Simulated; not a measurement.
# Bi2YIO4, r2SCAN: a self-consistent calculation at fixed positions

Program: an electronic-structure code (development build), plane waves with its own PAW datasets. The cell is strained, with displaced atoms. It was generated, and needn't be a real material.

## Input

Lengths are in Å, energies in eV and positions fractional. Keys for the starting density, mixing and convergence are left out.

```yaml
crystal:
  lattice:
    - [4.187979, -0.054536, 0.076991]
    - [-0.054536, 3.863698, -0.015727]
    - [0.18868, -0.038541, 9.675776]
  atoms:
    - { symbol: Bi, position: [0.469495, 0.499462, 0.727839] }
    - { symbol: Bi, position: [0.426796, 0.449751, 0.269921] }
    - { symbol: "Y", position: [0.052605, 0.982905, 0.044909] }
    - { symbol: I, position: [0.042863, 0.061028, 0.501662] }
    - { symbol: O, position: [0.438264, 0.054431, 0.847468] }
    - { symbol: O, position: [0.028663, 0.552393, 0.890692] }
    - { symbol: O, position: [0.476939, 0.935335, 0.138962] }
    - { symbol: O, position: [0.99186, 0.439494, 0.151665] }
kpoints:
  mp_grid: { grid: [4, 5, 2], shift: [0.5, 0.5, 0.0] }
magnetization:
  spin_polarized: false
scf:
  occupations: { method: fermi_dirac, width: 0.0968 }
  lower_state_search: "off"
hamiltonian:
  pseudopotentials: { kind: paw }
  xc: r2scan
basis:
  ecutwfc: 500
```

## Result

- Free energy: -38487.3344 eV per cell, -4810.9168 eV per atom (its zero depends on the PAW datasets)
- Energy extrapolated to zero smearing: -38487.3341 eV per cell
- Valence electrons: 82
- k-points at the start of the run: 20
- Spin: not polarised

Electrons near each atom are the smooth valence density's integral over a sphere (radii in Å: Bi 1.40, Y 1.40, I 1.40, O 0.95). The spheres may overlap, only waves up to 11 Å⁻¹ are summed, and the values aren't ionic charges.

| Atom | Electrons |
|---|---|
| Bi 1 | 12.64 |
| Bi 2 | 12.65 |
| Y 3 | 9.18 |
| I 4 | 15.15 |
| O 5 | 5.64 |
| O 6 | 5.58 |
| O 7 | 5.74 |
| O 8 | 5.76 |

Long-wave Fourier components of the smooth valence density, as the integral over the cell of the density times exp(-iG·r), in electrons:

| h k l | d, Å | Re | Im |
|---|---|---|---|
| 0 0 1 | 9.671 | 5.14 | -3.26 |
| 0 0 2 | 4.835 | -4.83 | -4.62 |
| 1 0 0 | 4.184 | 0.20 | -15.6 |
| 1 0 1 | 3.894 | -3.42 | -3.66 |
| 0 1 0 | 3.863 | -1.09 | -6.81 |
| 1 0 -1 | 3.789 | -1.02 | 3.21 |
| 0 1 -1 | 3.596 | -0.72 | 6.80 |
| 0 1 1 | 3.578 | -5.27 | 4.90 |
| 1 0 2 | 3.225 | 33.3 | -0.89 |
| 0 0 3 | 3.224 | -16.0 | -2.01 |
| 1 0 -2 | 3.107 | 29.3 | 3.02 |
| 0 1 -2 | 3.029 | 26.0 | 3.12 |
| 0 1 2 | 3.007 | 28.0 | -2.89 |
| 1 -1 0 | 2.877 | 12.9 | 0.41 |

This state isn't known to be the ground state.
